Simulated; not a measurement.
# Tb2Cl2, HSE06: a self-consistent calculation at fixed positions

Program: an electronic-structure code (development build), plane waves with its own PAW datasets. The cell is a known structure type with other elements put in, at an estimated volume. It was generated, and needn't be a real material.

## Input

Lengths are in Å, energies in eV and positions fractional. Keys for the starting density, mixing and convergence are left out.

```yaml
crystal:
  lattice:
    - [3.58175007, 0.0, 0.0]
    - [-1.79087504, 3.10189341, 0.0]
    - [-1.79087504, 1.03396447, 9.56708047]
  atoms:
    - { symbol: Tb, position: [0.2092, 0.7908, 0.6276], spin: 6.0 }
    - { symbol: Tb, position: [0.7908, 0.2092, 0.3724], spin: 6.0 }
    - { symbol: Cl, position: [0.3917, 0.6083, 0.1751] }
    - { symbol: Cl, position: [0.6083, 0.3917, 0.8249] }
kpoints:
  mp_grid: { grid: [6, 6, 2], shift: [0, 0, 0] }
magnetization:
  spin_polarized: true
scf:
  occupations: { method: fermi_dirac }
hamiltonian:
  pseudopotentials: { kind: paw }
  xc: hse06
basis:
  ecutwfc: 420
```

## Result

- Free energy: -22057.3016 eV per cell, -5514.3254 eV per atom (its zero depends on the PAW datasets)
- Energy extrapolated to zero smearing: -22057.2896 eV per cell
- Valence electrons: 52
- k-points at the start of the run: 26
- Spin: collinear
- Total spin moment of the cell: about 13.7 μB

Electrons near each atom are the smooth valence density's integral over a sphere (radii in Å: Tb 1.40, Cl 1.28). The spheres may overlap, only waves up to 11 Å⁻¹ are summed, and the values aren't ionic charges. The spin moments are the program's own, from other spheres that don't overlap.

| Atom | Electrons | Spin moment, μB |
|---|---|---|
| Tb 1 | 16.75 | 6.29 |
| Tb 2 | 16.75 | 6.29 |
| Cl 3 | 6.25 | 0.00 |
| Cl 4 | 6.25 | 0.00 |

Long-wave Fourier components of the smooth valence density, as its integral over the cell times exp(-iG·r), in electrons:

| h k l | d, Å | Re | Im |
|---|---|---|---|
| 0 0 1 | 9.567 | -18.8 | 0.00 |
| 0 0 2 | 4.784 | -7.03 | 0.00 |
| 0 0 3 | 3.189 | 10.1 | 0.00 |
| 1 0 0 | 3.084 | 0.16 | 0.00 |
| 1 -1 -1 | 3.084 | 0.16 | 0.00 |
| 0 1 0 | 3.084 | 0.16 | 0.00 |
| 1 0 -1 | 3.032 | -18.5 | 0.00 |
| 1 -1 0 | 3.032 | -18.5 | 0.00 |
| 0 1 1 | 3.032 | -18.5 | 0.00 |
| 1 0 1 | 2.847 | 5.57 | 0.00 |
| 1 -1 -2 | 2.847 | 5.57 | 0.00 |
| 0 1 -1 | 2.847 | 5.57 | 0.00 |
| 1 0 -2 | 2.729 | 26.1 | 0.00 |
| 1 -1 1 | 2.729 | 26.1 | 0.00 |

This state isn't known to be the ground state. A hybrid can settle in a wrong state on a partly filled d or f shell, so these values are doubtful.
